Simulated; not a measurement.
# SnNbRh, r2SCAN: a self-consistent calculation at fixed positions

Program: an electronic-structure code (development build), plane waves with its own PAW datasets. The cell matches entry 1523921 of the Crystallography Open Database, at 1.026 times its volume per atom.

## Input

Lengths are in Å, energies in eV and positions fractional. Keys for the starting density, mixing and convergence are left out.

```yaml
crystal:
  lattice:
    - [0.0, 3.09192318, 3.09192318]
    - [3.09192318, 0.0, 3.09192318]
    - [3.09192318, 3.09192318, 0.0]
  atoms:
    - { symbol: Sn, position: [0.25, 0.25, 0.25] }
    - { symbol: Nb, position: [0.0, 0.0, 0.0] }
    - { symbol: Rh, position: [0.5, 0.5, 0.5] }
kpoints:
  mp_grid: { grid: [5, 5, 5], shift: [0.0, 0.0, 0.0] }
magnetization:
  spin_polarized: false
scf:
  occupations: { method: fermi_dirac, width: 0.0294 }
  lower_state_search: "off"
hamiltonian:
  pseudopotentials: { kind: paw }
  xc: r2scan
basis:
  ecutwfc: 500
```

## Result

- Free energy: -17016.4949 eV per cell, -5672.1650 eV per atom (its zero depends on the PAW datasets)
- Energy extrapolated to zero smearing: -17016.4867 eV per cell
- Valence electrons: 44
- k-points at the start of the run: 10
- Spin: not polarised

Electrons near each atom are the smooth valence density's integral over a sphere (radii in Å: Sn 1.40, Nb 1.40, Rh 1.40). The spheres may overlap, only waves up to 11 Å⁻¹ are summed, and the values aren't ionic charges.

| Atom | Electrons |
|---|---|
| Sn 1 | 12.84 |
| Nb 2 | 11.25 |
| Rh 3 | 16.31 |

Long-wave Fourier components of the smooth valence density, as its integral over the cell times exp(-iG·r), in electrons:

| h k l | d, Å | Re | Im |
|---|---|---|---|
| 1 1 1 | 3.570 | -4.24 | 9.33 |
| 0 0 1 | 3.570 | -4.24 | -9.33 |
| 0 1 0 | 3.570 | -4.24 | -9.33 |
| 1 0 0 | 3.570 | -4.24 | -9.33 |
| 0 1 1 | 3.092 | 9.50 | 0.00 |
| 1 0 1 | 3.092 | 9.50 | 0.00 |
| 1 1 0 | 3.092 | 9.50 | 0.00 |
| 1 1 2 | 2.186 | 17.8 | 0.00 |
| 1 2 1 | 2.186 | 17.8 | 0.00 |
| 1 -1 0 | 2.186 | 17.8 | 0.00 |
| 2 1 1 | 2.186 | 17.8 | 0.00 |
| 0 1 -1 | 2.186 | 17.8 | 0.00 |
| 1 0 -1 | 2.186 | 17.8 | 0.00 |
| 0 1 2 | 1.865 | -2.66 | 4.63 |

This state isn't known to be the ground state.
